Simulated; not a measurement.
# Dy4Pt4In4, PBE: a self-consistent calculation at fixed positions

Program: an electronic-structure code (development build), plane waves with its own PAW datasets. The cell is a known structure type with other elements put in, then strained and with its atoms displaced. It was generated, and needn't be a real material.

## Input

Lengths are in Å, energies in eV and positions fractional. Keys for the starting density, mixing and convergence are left out.

```yaml
crystal:
  lattice:
    - [7.172128, -0.006877, -0.018467]
    - [-0.00411, 4.318957, -0.005723]
    - [-0.022627, -0.011733, 8.834744]
  atoms:
    - { symbol: Dy, position: [0.030697, 0.258551, 0.823446] }
    - { symbol: Dy, position: [0.463402, 0.740404, 0.315779] }
    - { symbol: Dy, position: [0.548773, 0.256632, 0.667943] }
    - { symbol: Dy, position: [0.949726, 0.737871, 0.173165] }
    - { symbol: Pt, position: [0.743623, 0.232454, 0.370312] }
    - { symbol: Pt, position: [0.765291, 0.732723, 0.869358] }
    - { symbol: Pt, position: [0.245918, 0.255555, 0.134935] }
    - { symbol: Pt, position: [0.244957, 0.772322, 0.632637] }
    - { symbol: In, position: [0.148393, 0.258543, 0.4309] }
    - { symbol: In, position: [0.345352, 0.736787, 0.945098] }
    - { symbol: In, position: [0.640896, 0.258433, 0.061812] }
    - { symbol: In, position: [0.858628, 0.748376, 0.551482] }
kpoints:
  mp_grid: { grid: [3, 4, 2], shift: [0.5, 0.0, 0.0] }
magnetization:
  spin_polarized: false
scf:
  occupations: { method: fermi_dirac }
  lower_state_search: "off"
hamiltonian:
  pseudopotentials: { kind: paw }
  xc: pbe
basis:
  ecutwfc: 420
```

## Result

- Free energy: -114901.6649 eV per cell, -9575.1387 eV per atom (its zero depends on the PAW datasets)
- Energy extrapolated to zero smearing: -114900.0714 eV per cell
- Valence electrons: 204
- k-points at the start of the run: 14
- Spin: not polarised

Electrons near each atom are the smooth valence density's integral over a sphere (radii in Å: Dy 1.40, Pt 1.40, In 1.40). The spheres may overlap, only waves up to 11 Å⁻¹ are summed, and the values aren't ionic charges.

| Atom | Electrons |
|---|---|
| Dy 1 | 17.91 |
| Dy 2 | 17.90 |
| Dy 3 | 17.87 |
| Dy 4 | 17.90 |
| Pt 5 | 17.02 |
| Pt 6 | 16.98 |
| Pt 7 | 17.02 |
| Pt 8 | 16.95 |
| In 9 | 11.55 |
| In 10 | 11.52 |
| In 11 | 11.55 |
| In 12 | 11.56 |

Long-wave Fourier components of the smooth valence density, as the integral over the cell of the density times exp(-iG·r), in electrons:

| h k l | d, Å | Re | Im |
|---|---|---|---|
| 0 0 1 | 8.835 | 0.16 | -2.50 |
| 1 0 0 | 7.172 | 2.30 | 2.50 |
| 1 0 -1 | 5.582 | 7.33 | -3.95 |
| 1 0 1 | 5.554 | 5.90 | 2.65 |
| 0 0 2 | 4.417 | -13.3 | -1.26 |
| 0 1 0 | 4.319 | -4.06 | -0.15 |
| 0 1 -1 | 3.884 | -4.85 | 1.52 |
| 0 1 1 | 3.876 | -3.94 | 2.07 |
| 1 0 -2 | 3.770 | 20.4 | -2.47 |
| 1 0 2 | 3.753 | -20.1 | 3.36 |
| 1 -1 0 | 3.703 | -0.67 | -2.97 |
| 1 1 0 | 3.697 | 0.31 | 1.07 |
| 2 0 0 | 3.586 | -10.5 | 0.91 |
| 1 1 -1 | 3.416 | -16.8 | -4.90 |

This state isn't known to be the ground state. Spin polarisation was switched off, and a magnetic state may lie much lower.
